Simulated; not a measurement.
# Pb6Ca2, r2SCAN: a self-consistent calculation at fixed positions

Program: an electronic-structure code (development build), plane waves with its own PAW datasets. The cell is a crystal's, with a point defect. It was generated, and needn't be a real material.

## Input

Lengths are in Å, energies in eV and positions fractional. Keys for the starting density, mixing and convergence are left out.

```yaml
crystal:
  lattice:
    - [10.107627, -0.132506, -0.030077]
    - [-0.066253, 4.869222, -0.037235]
    - [-0.015038, -0.037235, 4.96425]
  atoms:
    - { symbol: Pb, position: [0.993561, 0.973696, 0.012501] }
    - { symbol: Ca, position: [0.497817, 0.008304, 0.979222] }
    - { symbol: Pb, position: [0.990767, 0.454967, 0.518491] }
    - { symbol: Pb, position: [0.500086, 0.556341, 0.498454] }
    - { symbol: Pb, position: [0.259526, 0.985319, 0.516155] }
    - { symbol: Pb, position: [0.729582, 0.998092, 0.444883] }
    - { symbol: Pb, position: [0.265996, 0.467436, 0.99041] }
    - { symbol: Ca, position: [0.742015, 0.500743, 0.974901] }
kpoints:
  mp_grid: { grid: [2, 4, 4], shift: [0.0, 0.0, 0.0] }
magnetization:
  spin_polarized: false
scf:
  occupations: { method: fermi_dirac }
  lower_state_search: "off"
hamiltonian:
  pseudopotentials: { kind: paw }
  xc: r2scan
basis:
  ecutwfc: 500
```

## Result

- Free energy: -75170.5280 eV per cell, -9396.3160 eV per atom (its zero depends on the PAW datasets)
- Energy extrapolated to zero smearing: -75170.4565 eV per cell
- Valence electrons: 104
- k-points at the start of the run: 20
- Spin: not polarised

Electrons near each atom are the smooth valence density's integral over a sphere (radii in Å: Pb 1.40, Ca 1.40). The spheres may overlap, only waves up to 11 Å⁻¹ are summed, and the values aren't ionic charges.

| Atom | Electrons |
|---|---|
| Pb 1 | 11.95 |
| Ca 2 | 8.43 |
| Pb 3 | 11.96 |
| Pb 4 | 12.09 |
| Pb 5 | 12.00 |
| Pb 6 | 12.09 |
| Pb 7 | 11.98 |
| Ca 8 | 8.38 |

Long-wave Fourier components of the smooth valence density, as its integral over the cell times exp(-iG·r), in electrons:

| h k l | d, Å | Re | Im |
|---|---|---|---|
| 1 0 0 | 10.105 | -0.47 | -2.66 |
| 2 0 0 | 5.052 | 0.57 | 2.27 |
| 0 0 1 | 4.964 | -6.00 | 0.54 |
| 0 1 0 | 4.867 | 1.15 | 1.09 |
| 1 0 -1 | 4.466 | -0.33 | -2.60 |
| 1 0 1 | 4.444 | 7.56 | -2.96 |
| 1 -1 0 | 4.432 | 3.31 | 6.71 |
| 1 1 0 | 4.340 | 0.90 | -1.67 |
| 2 -1 0 | 3.553 | -4.78 | -4.91 |
| 2 0 -1 | 3.552 | 0.42 | 0.53 |
| 2 0 1 | 3.530 | -1.58 | 3.63 |
| 0 1 -1 | 3.502 | -0.79 | 2.18 |
| 2 1 0 | 3.459 | -3.73 | 0.17 |
| 0 1 1 | 3.449 | 0.22 | -6.32 |

This state isn't known to be the ground state.
